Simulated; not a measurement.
# HfSi, HSE06: a self-consistent calculation at fixed positions

Program: an electronic-structure code (development build), plane waves with its own PAW datasets. The cell is a known structure type with other elements put in, then strained and with its atoms displaced. It was generated, and needn't be a real material.

## Input

Lengths are in Å, energies in eV and positions fractional. Keys for the starting density, mixing and convergence are left out.

```yaml
crystal:
  lattice:
    - [-0.001782, 2.731688, 2.728285]
    - [2.73127, -0.00229, 2.728793]
    - [2.730211, 2.731137, -0.001232]
  atoms:
    - { symbol: Hf, position: [0.970829, 0.983422, 0.02922] }
    - { symbol: Si, position: [0.435929, 0.547206, 0.44958] }
kpoints:
  mp_grid: { grid: [3, 3, 3], shift: [0, 0, 0] }
magnetization:
  spin_polarized: false
scf:
  occupations: { method: fermi_dirac }
hamiltonian:
  pseudopotentials: { kind: paw }
  xc: hse06
basis:
  ecutwfc: 420
```

## Result

The hybrid ran on the mesh above. Its free energy and density were then corrected to a 6×6×6 mesh, by adding the change that a PBE run showed between the two meshes.

- Free energy: -16358.5785 eV per cell, -8179.2892 eV per atom (its zero depends on the PAW datasets)
- Valence electrons: 30
- k-points at the start of the run: 14
- Spin: not polarised

Electrons near each atom are the smooth valence density's integral over a sphere (radii in Å: Hf 1.40, Si 1.40). The spheres may overlap, only waves up to 11 Å⁻¹ are summed, and the values aren't ionic charges.

| Atom | Electrons |
|---|---|
| Hf 1 | 23.92 |
| Si 2 | 3.64 |

Long-wave Fourier components of the smooth valence density, as its integral over the cell times exp(-iG·r), in electrons:

| h k l | d, Å | Re | Im |
|---|---|---|---|
| 0 1 0 | 3.155 | 16.5 | 2.28 |
| 1 0 0 | 3.154 | 16.4 | 2.72 |
| 0 0 1 | 3.154 | 16.3 | -3.72 |
| 1 1 1 | 3.152 | 16.6 | 1.29 |
| 1 0 1 | 2.733 | 16.7 | 0.55 |
| 0 1 1 | 2.732 | 17.0 | -1.27 |
| 1 1 0 | 2.729 | 16.3 | 4.67 |
| 1 -1 0 | 1.933 | 11.5 | 0.91 |
| 0 1 -1 | 1.932 | 11.1 | 3.30 |
| 1 0 -1 | 1.931 | 10.8 | 4.16 |
| 1 1 2 | 1.931 | 11.5 | -0.93 |
| 1 2 1 | 1.930 | 11.4 | 2.40 |
| 2 1 1 | 1.930 | 11.1 | 3.26 |
| 1 -1 1 | 1.648 | 9.40 | -0.77 |

This state isn't known to be the ground state.
